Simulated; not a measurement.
# Na4O8S2, r2SCAN: a self-consistent calculation at fixed positions

Program: an electronic-structure code (development build), plane waves with its own PAW datasets. The cell is a slab in vacuum. It was generated, and needn't be a real material.

## Input

Lengths are in Å, energies in eV and positions fractional. Keys for the starting density, mixing and convergence are left out.

```yaml
crystal:
  lattice:
    - [5.177471, 0.0, 0.0]
    - [-2.226956, 4.713785, 0.0]
    - [0.0, 0.0, 22.88576263]
  atoms:
    - { symbol: Na, position: [0.963124, 0.988239, 0.60266569] }
    - { symbol: Na, position: [0.996669, 0.018375, 0.44889991] }
    - { symbol: O, position: [0.219637, 0.738627, 0.58469928] }
    - { symbol: O, position: [0.71509, 0.244313, 0.43115789] }
    - { symbol: O, position: [0.713607, 0.234756, 0.62859005] }
    - { symbol: O, position: [0.241941, 0.734044, 0.46892577] }
    - { symbol: O, position: [0.666909, 0.780811, 0.5243353] }
    - { symbol: O, position: [0.354179, 0.23693, 0.37140995] }
    - { symbol: O, position: [0.752005, 0.671045, 0.3726657] }
    - { symbol: O, position: [0.210191, 0.309558, 0.52541399] }
    - { symbol: Na, position: [0.659543, 0.32895, 0.52814416] }
    - { symbol: Na, position: [0.31963, 0.694158, 0.37529469] }
    - { symbol: S, position: [0.321468, 0.634931, 0.53061975] }
    - { symbol: S, position: [0.652674, 0.344332, 0.37353958] }
kpoints:
  mp_grid: { grid: [4, 4, 1], shift: [0.0, 0.5, 0.0] }
magnetization:
  spin_polarized: false
scf:
  occupations: { method: cold, width: 0.0839 }
  lower_state_search: "off"
hamiltonian:
  pseudopotentials: { kind: paw }
  xc: r2scan
efield:
  axis: 3
  dipole_correction: true
  amplitude: 0.039
basis:
  ecutwfc: 500
```

## Result

- Free energy: -12311.8896 eV per cell, -879.4207 eV per atom (its zero depends on the PAW datasets)
- Energy extrapolated to zero smearing: -12311.8899 eV per cell
- Valence electrons: 96
- k-points at the start of the run: 8
- Spin: not polarised

Electrons near each atom are the smooth valence density's integral over a sphere (radii in Å: Na 1.40, O 0.95, S 1.32). The spheres may overlap, only waves up to 11 Å⁻¹ are summed, and the values aren't ionic charges.

| Atom | Electrons |
|---|---|
| Na 1 | 8.37 |
| Na 2 | 8.41 |
| O 3 | 5.80 |
| O 4 | 5.91 |
| O 5 | 5.27 |
| O 6 | 5.78 |
| O 7 | 5.79 |
| O 8 | 6.06 |
| O 9 | 5.84 |
| O 10 | 5.87 |
| Na 11 | 8.39 |
| Na 12 | 8.31 |
| S 13 | 8.40 |
| S 14 | 8.83 |

Long-wave Fourier components of the smooth valence density, as its integral over the cell times exp(-iG·r), in electrons:

| h k l | d, Å | Re | Im |
|---|---|---|---|
| 0 0 1 | 22.886 | -81.3 | -8.29 |
| 0 0 2 | 11.443 | 45.3 | 9.92 |
| 0 0 3 | 7.629 | -7.26 | -3.31 |
| 0 0 4 | 5.721 | -15.2 | -7.04 |
| 0 1 0 | 4.714 | 1.00 | -0.72 |
| 1 0 0 | 4.681 | -1.82 | 1.84 |
| 0 1 1 | 4.617 | 1.03 | 6.19 |
| 0 1 -1 | 4.617 | -3.41 | -5.70 |
| 1 0 1 | 4.586 | -2.49 | 6.10 |
| 1 0 -1 | 4.586 | 3.69 | -7.77 |
| 0 0 5 | 4.577 | 16.1 | 14.1 |
| 1 -1 0 | 4.389 | -0.90 | -0.80 |
| 0 1 2 | 4.359 | -1.04 | -6.61 |
| 0 1 -2 | 4.359 | 3.43 | 7.77 |

This state isn't known to be the ground state.
